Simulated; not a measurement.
# Cu4F2Se4, r2SCAN: a self-consistent calculation at fixed positions

Program: an electronic-structure code (development build), plane waves with its own PAW datasets. The cell is a known structure type with other elements put in, at an estimated volume. It was generated, and needn't be a real material.

## Input

Lengths are in Å, energies in eV and positions fractional. Keys for the starting density, mixing and convergence are left out.

```yaml
crystal:
  lattice:
    - [0.0, 4.85731, 3.774367]
    - [0.0, -4.85731, 3.774367]
    - [4.905868, 0.0, -3.774367]
  atoms:
    - { symbol: Cu, position: [0.0, 0.0, 0.0] }
    - { symbol: Cu, position: [0.5, 0.0, 0.5] }
    - { symbol: Cu, position: [0.5, 0.0, 0.0] }
    - { symbol: Cu, position: [0.5, 0.5, 0.5] }
    - { symbol: F, position: [0.375, 0.125, 0.25] }
    - { symbol: F, position: [0.625, 0.875, 0.75] }
    - { symbol: Se, position: [0.074, 0.824, 0.648] }
    - { symbol: Se, position: [0.676, 0.426, 0.852] }
    - { symbol: Se, position: [0.926, 0.176, 0.352] }
    - { symbol: Se, position: [0.324, 0.574, 0.148] }
kpoints:
  mp_grid: { grid: [4, 4, 4], shift: [0.5, 0.5, 0.0] }
magnetization:
  spin_polarized: false
scf:
  occupations: { method: gaussian, width: 0.0857 }
  lower_state_search: "off"
hamiltonian:
  pseudopotentials: { kind: paw }
  xc: r2scan
basis:
  ecutwfc: 500
```

## Result

- Free energy: -50053.3252 eV per cell, -5005.3325 eV per atom (its zero depends on the PAW datasets)
- Energy extrapolated to zero smearing: -50053.3095 eV per cell
- Valence electrons: 154
- k-points at the start of the run: 15
- Spin: not polarised

Electrons near each atom are the smooth valence density's integral over a sphere (radii in Å: Cu 1.40, F 0.96, Se 1.40). The spheres may overlap, only waves up to 11 Å⁻¹ are summed, and the values aren't ionic charges.

| Atom | Electrons |
|---|---|
| Cu 1 | 18.81 |
| Cu 2 | 18.81 |
| Cu 3 | 18.81 |
| Cu 4 | 18.81 |
| F 5 | 6.79 |
| F 6 | 6.79 |
| Se 7 | 14.97 |
| Se 8 | 14.97 |
| Se 9 | 14.97 |
| Se 10 | 14.97 |

Long-wave Fourier components of the smooth valence density, as its integral over the cell times exp(-iG·r), in electrons:

| h k l | d, Å | Re | Im |
|---|---|---|---|
| 0 1 0 | 5.094 | 30.8 | 0.00 |
| 0 1 -1 | 5.094 | 30.8 | 0.00 |
| 1 0 0 | 5.094 | -30.8 | 0.00 |
| 1 0 -1 | 5.094 | 30.8 | 0.00 |
| 1 -1 1 | 3.452 | 26.4 | 0.00 |
| 1 -1 -1 | 3.452 | -26.4 | 0.00 |
| 1 1 0 | 2.991 | 24.0 | 0.00 |
| 1 1 -2 | 2.991 | -24.0 | 0.00 |
| 0 2 -1 | 2.980 | 54.1 | 0.00 |
| 2 0 -1 | 2.980 | -54.1 | 0.00 |
| 0 1 1 | 2.867 | -3.29 | 0.00 |
| 0 1 -2 | 2.867 | -3.29 | 0.00 |
| 1 0 1 | 2.867 | -3.29 | 0.00 |
| 1 0 -2 | 2.867 | 3.29 | 0.00 |

This state isn't known to be the ground state.
